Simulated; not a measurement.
# Ag6Sn6Dy, a composed functional: a self-consistent calculation at fixed positions

Program: an electronic-structure code (development build), plane waves with its own PAW datasets. The system is an isolated atom, molecule or cluster in a periodic box.

## Input

Lengths are in Å, energies in eV and positions fractional. Keys for the starting density, mixing and convergence are left out.

```yaml
crystal:
  lattice:
    - [13.302837, 0.0, 0.0]
    - [0.0, 13.521289, 0.0]
    - [0.0, 0.0, 14.10075]
  atoms:
    - { symbol: Ag, position: [0.326967237, 0.628266502, 0.508746064] }
    - { symbol: Ag, position: [0.336777806, 0.318460465, 0.554787676] }
    - { symbol: Sn, position: [0.304234271, 0.436794069, 0.410134512] }
    - { symbol: Sn, position: [0.36630203, 0.588150688, 0.677139691] }
    - { symbol: Ag, position: [0.541651248, 0.498125105, 0.712981308] }
    - { symbol: Sn, position: [0.519348416, 0.308021793, 0.620580768] }
    - { symbol: Ag, position: [0.448844318, 0.436466059, 0.287018692] }
    - { symbol: Sn, position: [0.479804353, 0.700680997, 0.415671474] }
    - { symbol: Ag, position: [0.652220673, 0.618515013, 0.440282668] }
    - { symbol: Ag, position: [0.661144553, 0.299319003, 0.494840651] }
    - { symbol: Sn, position: [0.628726838, 0.433751278, 0.353096735] }
    - { symbol: Sn, position: [0.695765729, 0.569230935, 0.623057977] }
    - { symbol: Dy, position: [0.500473256, 0.493986839, 0.515773319], spin: 5 }
kpoints:
  mp_grid: { grid: [1, 1, 1], shift: [0.0, 0.0, 0.0] }
magnetization:
  spin_polarized: true
scf:
  occupations: { method: methfessel_paxton, width: 0.1402 }
hamiltonian:
  pseudopotentials: { kind: paw }
  xc: { exchange: r2scan, correlation: pbe }
basis:
  ecutwfc: 500
```

## Result

- Free energy: -92452.5920 eV per cell, -7111.7378 eV per atom (its zero depends on the PAW datasets)
- Energy extrapolated to zero smearing: -92452.5974 eV per cell
- Valence electrons: 218
- k-points at the start of the run: 1
- Spin: collinear

Electrons near each atom are the smooth valence density's integral over a sphere (radii in Å: Ag 1.40, Sn 1.40, Dy 1.40). The spheres may overlap, only waves up to 11 Å⁻¹ are summed, and the values aren't ionic charges. The spin moments are the program's own, from other spheres that don't overlap.

| Atom | Electrons | Spin moment, μB |
|---|---|---|
| Ag 1 | 18.18 | 0.03 |
| Ag 2 | 18.06 | 0.02 |
| Sn 3 | 12.23 | 0.04 |
| Sn 4 | 12.20 | 0.11 |
| Ag 5 | 18.14 | 0.04 |
| Sn 6 | 12.27 | 0.08 |
| Ag 7 | 18.07 | 0.02 |
| Sn 8 | 12.19 | 0.08 |
| Ag 9 | 18.16 | 0.05 |
| Ag 10 | 18.01 | 0.02 |
| Sn 11 | 12.25 | 0.11 |
| Sn 12 | 12.14 | 0.10 |
| Dy 13 | 17.96 | 5.11 |

Long-wave Fourier components of the smooth valence density, as its integral over the cell times exp(-iG·r), in electrons:

| h k l | d, Å | Re | Im |
|---|---|---|---|
| 0 0 1 | 14.101 | -157 | 7.87 |
| 0 1 0 | 13.521 | -153 | -14.3 |
| 1 0 0 | 13.303 | -148 | -2.76 |
| 0 1 1 | 9.759 | 102 | 4.38 |
| 0 1 -1 | 9.759 | 103 | 14.2 |
| 1 0 1 | 9.676 | 102 | -3.28 |
| 1 0 -1 | 9.676 | 99.5 | 7.60 |
| 1 1 0 | 9.483 | 107 | 13.1 |
| 1 -1 0 | 9.483 | 103 | -8.54 |
| 1 1 1 | 7.869 | -69.1 | -1.72 |
| 1 1 -1 | 7.869 | -67.0 | -13.6 |
| 1 -1 1 | 7.869 | -56.7 | 4.77 |
| 1 -1 -1 | 7.869 | -70.3 | 0.72 |
| 0 0 2 | 7.050 | 48.8 | -4.15 |

This state isn't known to be the ground state.
